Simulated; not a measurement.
# PAs, a composed functional: a self-consistent calculation at fixed positions

Program: an electronic-structure code (development build), plane waves with its own PAW datasets. The cell is a known structure type with other elements put in, then strained and with its atoms displaced. It was generated, and needn't be a real material.

## Input

Lengths are in Å, energies in eV and positions fractional. Keys for the starting density, mixing and convergence are left out.

```yaml
crystal:
  lattice:
    - [1.726083, 3.240652, 0.178147]
    - [-1.940076, 3.364201, -0.00975]
    - [0.239942, -2.114373, 3.311975]
  atoms:
    - { symbol: P, position: [0.066314, 0.984288, 0.001415] }
    - { symbol: As, position: [0.520456, 0.485266, 0.441894] }
kpoints:
  mp_grid: { grid: [6, 6, 5], shift: [0.5, 0.0, 0.5] }
magnetization:
  spin_polarized: false
scf:
  occupations: { method: methfessel_paxton, width: 0.0225 }
  lower_state_search: "off"
hamiltonian:
  pseudopotentials: { kind: paw }
  xc: { exchange: r2scan, correlation: pbesol }
basis:
  ecutwfc: 500
```

## Result

- Free energy: -5630.9751 eV per cell, -2815.4876 eV per atom (its zero depends on the PAW datasets)
- Energy extrapolated to zero smearing: -5630.9751 eV per cell
- Valence electrons: 20
- k-points at the start of the run: 90
- Spin: not polarised

Electrons near each atom are the smooth valence density's integral over a sphere (radii in Å: P 1.39, As 1.40). The spheres may overlap, only waves up to 11 Å⁻¹ are summed, and the values aren't ionic charges.

| Atom | Electrons |
|---|---|
| P 1 | 4.31 |
| As 2 | 13.87 |

Long-wave Fourier components of the smooth valence density, as its integral over the cell times exp(-iG·r), in electrons:

| h k l | d, Å | Re | Im |
|---|---|---|---|
| 0 0 1 | 3.351 | -7.83 | -3.83 |
| 1 1 -1 | 3.078 | -7.61 | 3.42 |
| 0 1 0 | 3.067 | -8.28 | -0.77 |
| 1 0 0 | 3.062 | -8.39 | 0.57 |
| 0 1 -1 | 2.838 | 10.8 | -2.42 |
| 1 1 0 | 2.829 | 11.0 | -0.81 |
| 1 0 -1 | 2.512 | 8.69 | -4.57 |
| 1 0 1 | 2.072 | 7.53 | 1.57 |
| 1 1 -2 | 1.946 | 5.18 | -4.85 |
| 1 2 -1 | 1.942 | 6.84 | -2.15 |
| 0 1 1 | 1.937 | 6.36 | 3.05 |
| 2 1 -1 | 1.825 | 5.60 | -3.29 |
| 1 -1 0 | 1.823 | 6.32 | -1.43 |
| 0 1 -2 | 1.768 | -5.03 | 3.67 |

This state isn't known to be the ground state.
